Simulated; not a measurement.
# Ce4Zn4, PBE: a self-consistent calculation at fixed positions

Program: an electronic-structure code (development build), plane waves with its own PAW datasets. The cell is disordered. It was generated, and needn't be a real material.

## Input

Lengths are in Å, energies in eV and positions fractional. Keys for the starting density, mixing and convergence are left out.

```yaml
crystal:
  lattice:
    - [5.807142, 0.851213, 0.259212]
    - [-3.444241, 5.149405, -1.056405]
    - [0.347205, 0.911038, 6.396571]
  atoms:
    - { symbol: Ce, position: [0.585597, 0.60992, 0.576181] }
    - { symbol: Ce, position: [0.502025, 0.054283, 0.34436] }
    - { symbol: Ce, position: [0.409114, 0.524507, 0.08963] }
    - { symbol: Ce, position: [0.891201, 0.080441, 0.898138] }
    - { symbol: Zn, position: [0.080915, 0.598575, 0.464332] }
    - { symbol: Zn, position: [0.94901, 0.785012, 0.204813] }
    - { symbol: Zn, position: [0.096779, 0.212238, 0.463648] }
    - { symbol: Zn, position: [0.038386, 0.646201, 0.848873] }
kpoints:
  mp_grid: { grid: [4, 3, 3], shift: [0.5, 0.0, 0.5] }
magnetization:
  spin_polarized: false
scf:
  occupations: { method: fermi_dirac }
  lower_state_search: "off"
hamiltonian:
  pseudopotentials: { kind: paw }
  xc: pbe
basis:
  ecutwfc: 420
```

## Result

- Free energy: -39577.5972 eV per cell, -4947.1997 eV per atom (its zero depends on the PAW datasets)
- Energy extrapolated to zero smearing: -39577.1246 eV per cell
- Valence electrons: 96
- k-points at the start of the run: 18
- Spin: not polarised

Electrons near each atom are the smooth valence density's integral over a sphere (radii in Å: Ce 1.40, Zn 1.40). The spheres may overlap, only waves up to 11 Å⁻¹ are summed, and the values aren't ionic charges.

| Atom | Electrons |
|---|---|
| Ce 1 | 9.43 |
| Ce 2 | 9.38 |
| Ce 3 | 9.43 |
| Ce 4 | 9.36 |
| Zn 5 | 11.45 |
| Zn 6 | 11.37 |
| Zn 7 | 11.31 |
| Zn 8 | 11.21 |

Long-wave Fourier components of the smooth valence density, as its integral over the cell times exp(-iG·r), in electrons:

| h k l | d, Å | Re | Im |
|---|---|---|---|
| 0 0 1 | 6.422 | -10.1 | -9.46 |
| 0 1 0 | 5.669 | -9.88 | 14.6 |
| 1 0 0 | 5.280 | 21.7 | -5.18 |
| 1 -1 0 | 5.093 | 4.44 | 2.10 |
| 0 1 -1 | 4.322 | 2.35 | 12.8 |
| 1 0 1 | 4.276 | -3.09 | 11.5 |
| 1 -1 1 | 4.242 | -2.20 | -4.77 |
| 0 1 1 | 4.182 | 3.51 | 0.35 |
| 1 0 -1 | 3.907 | 3.58 | 2.65 |
| 1 -1 -1 | 3.779 | 8.08 | 1.22 |
| 1 1 0 | 3.238 | -4.82 | 16.4 |
| 0 0 2 | 3.211 | 10.1 | 12.2 |
| 1 -2 0 | 3.109 | -14.6 | 10.4 |
| 1 1 1 | 2.936 | 17.2 | 15.9 |

This state isn't known to be the ground state.
